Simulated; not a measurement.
# Zr4Be8, r2SCAN: a self-consistent calculation at fixed positions

Program: an electronic-structure code (development build), plane waves with its own PAW datasets. The cell is a known structure type with other elements put in, at an estimated volume. It was generated, and needn't be a real material.

## Input

Lengths are in Å, energies in eV and positions fractional. Keys for the starting density, mixing and convergence are left out.

```yaml
crystal:
  lattice:
    - [4.689742, 0.0, 0.0]
    - [-2.344871, 4.061436, 0.0]
    - [0.0, 0.0, 7.659942]
  atoms:
    - { symbol: Zr, position: [0.3333, 0.6667, 0.058] }
    - { symbol: Zr, position: [0.6666, 0.3333, 0.558] }
    - { symbol: Zr, position: [0.3333, 0.6667, 0.442] }
    - { symbol: Zr, position: [0.6667, 0.3334, 0.942] }
    - { symbol: Be, position: [0.833, 0.666, 0.25] }
    - { symbol: Be, position: [0.167, 0.833, 0.75] }
    - { symbol: Be, position: [0.334, 0.167, 0.25] }
    - { symbol: Be, position: [0.167, 0.334, 0.75] }
    - { symbol: Be, position: [0.833, 0.167, 0.25] }
    - { symbol: Be, position: [0.666, 0.833, 0.75] }
    - { symbol: Be, position: [0.0, 0.0, 0.0] }
    - { symbol: Be, position: [0.0, 0.0, 0.5] }
kpoints:
  mp_grid: { grid: [5, 5, 3], shift: [0.0, 0.0, 0.5] }
magnetization:
  spin_polarized: false
scf:
  occupations: { method: fermi_dirac, width: 0.0569 }
  lower_state_search: "off"
hamiltonian:
  pseudopotentials: { kind: paw }
  xc: r2scan
basis:
  ecutwfc: 500
```

## Result

- Free energy: -17527.5864 eV per cell, -1460.6322 eV per atom (its zero depends on the PAW datasets)
- Energy extrapolated to zero smearing: -17527.5373 eV per cell
- Valence electrons: 64
- k-points at the start of the run: 24
- Spin: not polarised

Electrons near each atom are the smooth valence density's integral over a sphere (radii in Å: Zr 1.40, Be 1.31). The spheres may overlap, only waves up to 11 Å⁻¹ are summed, and the values aren't ionic charges.

| Atom | Electrons |
|---|---|
| Zr 1 | 10.31 |
| Zr 2 | 10.31 |
| Zr 3 | 10.31 |
| Zr 4 | 10.31 |
| Be 5 | 2.17 |
| Be 6 | 2.17 |
| Be 7 | 2.17 |
| Be 8 | 2.17 |
| Be 9 | 2.17 |
| Be 10 | 2.17 |
| Be 11 | 2.19 |
| Be 12 | 2.19 |

Long-wave Fourier components of the smooth valence density, as the integral over the cell of the density times exp(-iG·r), in electrons:

| h k l | d, Å | Re | Im |
|---|---|---|---|
| 0 1 0 | 4.061 | -12.7 | 0.00 |
| 1 0 0 | 4.061 | -12.7 | 0.00 |
| 1 -1 0 | 4.061 | -12.7 | -0.01 |
| 0 0 2 | 3.830 | 18.5 | 0.00 |
| 0 1 1 | 3.588 | 7.22 | 0.00 |
| 0 1 -1 | 3.588 | -7.22 | 0.00 |
| 1 0 1 | 3.588 | -7.22 | 0.00 |
| 1 0 -1 | 3.588 | 7.22 | 0.00 |
| 1 -1 1 | 3.588 | 7.22 | 0.00 |
| 1 -1 -1 | 3.588 | -7.22 | 0.00 |
| 0 1 2 | 2.786 | -7.41 | 0.00 |
| 0 1 -2 | 2.786 | -7.40 | 0.00 |
| 1 0 2 | 2.786 | -7.41 | 0.00 |
| 1 0 -2 | 2.786 | -7.40 | 0.00 |

This state isn't known to be the ground state.
